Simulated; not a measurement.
# Mn3Sn3Ir3, r2SCAN: a self-consistent calculation at fixed positions

Program: an electronic-structure code (development build), plane waves with its own PAW datasets. The cell is a slab in vacuum. It was generated, and needn't be a real material.

## Input

Lengths are in Å, energies in eV and positions fractional. Keys for the starting density, mixing and convergence are left out.

```yaml
crystal:
  lattice:
    - [4.447446, 0.0, 0.0]
    - [-0.045057, -4.361727, 0.0]
    - [0.0, 0.0, 20.12508]
  atoms:
    - { symbol: Mn, position: [0.102107, 0.875929, 0.040474], spin: -4.5 }
    - { symbol: Mn, position: [0.670955, 0.325262, 0.186314], spin: -4.5 }
    - { symbol: Mn, position: [0.111267, 0.864766, 0.345741], spin: -4.5 }
    - { symbol: Sn, position: [0.097144, 0.38165, 0.11304], spin: 0.0 }
    - { symbol: Sn, position: [0.645436, 0.895935, 0.268273], spin: 0.0 }
    - { symbol: Sn, position: [0.01803, 0.402196, 0.426376], spin: 0.0 }
    - { symbol: Ir, position: [0.611385, 0.442135, 0.028092], spin: 1.0 }
    - { symbol: Ir, position: [0.115757, 0.879639, 0.192503], spin: 1.0 }
    - { symbol: Ir, position: [0.61268, 0.432759, 0.351681], spin: 1.0 }
kpoints:
  mp_grid: { grid: [4, 4, 1], shift: [0.0, 0.0, 0.0] }
magnetization:
  spin_polarized: true
scf:
  occupations: { method: fermi_dirac }
hamiltonian:
  pseudopotentials: { kind: paw }
  xc: r2scan
basis:
  ecutwfc: 500
```

## Result

- Free energy: -65667.4213 eV per cell, -7296.3801 eV per atom (its zero depends on the PAW datasets)
- Energy extrapolated to zero smearing: -65667.3269 eV per cell
- Valence electrons: 138
- k-points at the start of the run: 10
- Spin: collinear
- Total spin moment of the cell: about -13.2 μB

Electrons near each atom are the smooth valence density's integral over a sphere (radii in Å: Mn 1.40, Sn 1.40, Ir 1.40). The spheres may overlap, only waves up to 11 Å⁻¹ are summed, and the values aren't ionic charges. The spin moments are the program's own, from other spheres that don't overlap.

| Atom | Electrons | Spin moment, μB |
|---|---|---|
| Mn 1 | 13.85 | -4.26 |
| Mn 2 | 14.15 | -3.88 |
| Mn 3 | 14.05 | -4.00 |
| Sn 4 | 12.58 | 0.04 |
| Sn 5 | 12.58 | 0.06 |
| Sn 6 | 12.42 | 0.03 |
| Ir 7 | 15.65 | -0.45 |
| Ir 8 | 15.94 | -0.07 |
| Ir 9 | 15.99 | -0.10 |

Long-wave Fourier components of the smooth valence density, as the integral over the cell of the density times exp(-iG·r), in electrons:

| h k l | d, Å | Re | Im |
|---|---|---|---|
| 0 0 1 | 20.125 | 20.7 | -90.6 |
| 0 0 2 | 10.062 | -7.21 | -4.23 |
| 0 0 3 | 6.708 | 19.8 | -24.4 |
| 0 0 4 | 5.031 | -6.28 | -7.22 |
| 1 0 0 | 4.447 | 15.8 | 5.14 |
| 0 1 0 | 4.362 | -11.4 | -0.83 |
| 1 0 1 | 4.342 | 4.97 | -10.8 |
| 1 0 -1 | 4.342 | -6.27 | 5.53 |
| 0 1 1 | 4.263 | 2.96 | -0.38 |
| 0 1 -1 | 4.263 | -1.03 | 0.25 |
| 1 0 2 | 4.068 | 2.80 | -14.2 |
| 1 0 -2 | 4.068 | 14.7 | -2.88 |
| 0 0 5 | 4.025 | 25.5 | -0.83 |
| 0 1 2 | 4.002 | -26.2 | -11.3 |

This state isn't known to be the ground state.
